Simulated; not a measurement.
# CuF2Ca2Cl2, LDA with spin-orbit coupling: a self-consistent calculation at fixed positions

Program: an electronic-structure code (development build), plane waves with its own PAW datasets. The cell is a known structure type with other elements put in, then strained and with its atoms displaced. It was generated, and needn't be a real material.

## Input

Lengths are in Å, energies in eV and positions fractional. Keys for the starting density, mixing and convergence are left out.

```yaml
crystal:
  lattice:
    - [0.00841, 3.976269, -0.015116]
    - [3.915984, 0.00841, -0.044875]
    - [2.04911, 2.021615, -7.691064]
  atoms:
    - { symbol: Cu, position: [0.007166, 0.024454, 0.000918], spin: 1, spin_axis: [0.00212, 0.99999, -0.0038] }
    - { symbol: F, position: [0.49726, 0.003431, 0.002836] }
    - { symbol: F, position: [0.990452, 0.480526, 0.003325] }
    - { symbol: Ca, position: [0.409578, 0.38655, 0.193086] }
    - { symbol: Ca, position: [0.585522, 0.588032, 0.788572] }
    - { symbol: Cl, position: [0.193046, 0.187806, 0.631309] }
    - { symbol: Cl, position: [0.779717, 0.842271, 0.370139] }
kpoints:
  mp_grid: { grid: [5, 5, 3], shift: [0.0, 0.5, 0.0] }
magnetization:
  noncollinear: true
  spin_orbit: true
scf:
  occupations: { method: fermi_dirac, width: 0.0562 }
hamiltonian:
  pseudopotentials: { kind: paw_fr }
  xc: lda
basis:
  ecutwfc: 420
```

## Result

- Free energy: -13784.4267 eV per cell, -1969.2038 eV per atom (its zero depends on the PAW datasets)
- Energy extrapolated to zero smearing: -13784.4088 eV per cell
- Valence electrons: 67
- k-points at the start of the run: 75
- Spin: spinor wavefunctions, with every site's spin moment under 0.01 μB

Electrons near each atom are the smooth valence density's integral over a sphere (radii in Å: Cu 1.40, F 0.96, Ca 1.40, Cl 1.28). The spheres may overlap, only waves up to 11 Å⁻¹ are summed, and the values aren't ionic charges.

| Atom | Electrons |
|---|---|
| Cu 1 | 19.31 |
| F 2 | 6.74 |
| F 3 | 6.77 |
| Ca 4 | 8.49 |
| Ca 5 | 8.45 |
| Cl 6 | 6.17 |
| Cl 7 | 6.17 |

Long-wave Fourier components of the smooth valence density, as its integral over the cell times exp(-iG·r), in electrons:

| h k l | d, Å | Re | Im |
|---|---|---|---|
| 0 0 1 | 7.659 | 28.1 | -0.03 |
| 1 0 1 | 3.856 | 10.8 | -0.92 |
| 1 0 0 | 3.842 | 7.11 | -0.42 |
| 0 0 2 | 3.830 | 16.4 | -1.90 |
| 0 1 1 | 3.814 | 8.28 | -5.15 |
| 0 1 0 | 3.773 | 9.46 | -4.55 |
| 1 0 2 | 3.149 | 12.2 | -0.59 |
| 0 1 2 | 3.142 | 11.6 | -1.72 |
| 1 0 -1 | 3.126 | 11.1 | -1.06 |
| 0 1 -1 | 3.073 | 11.4 | -2.24 |
| 1 1 1 | 2.796 | 20.2 | -2.06 |
| 1 -1 0 | 2.784 | 20.1 | 2.05 |
| 1 1 2 | 2.644 | 1.98 | -2.85 |
| 1 -1 -1 | 2.626 | 2.82 | 0.17 |

This state isn't known to be the ground state.
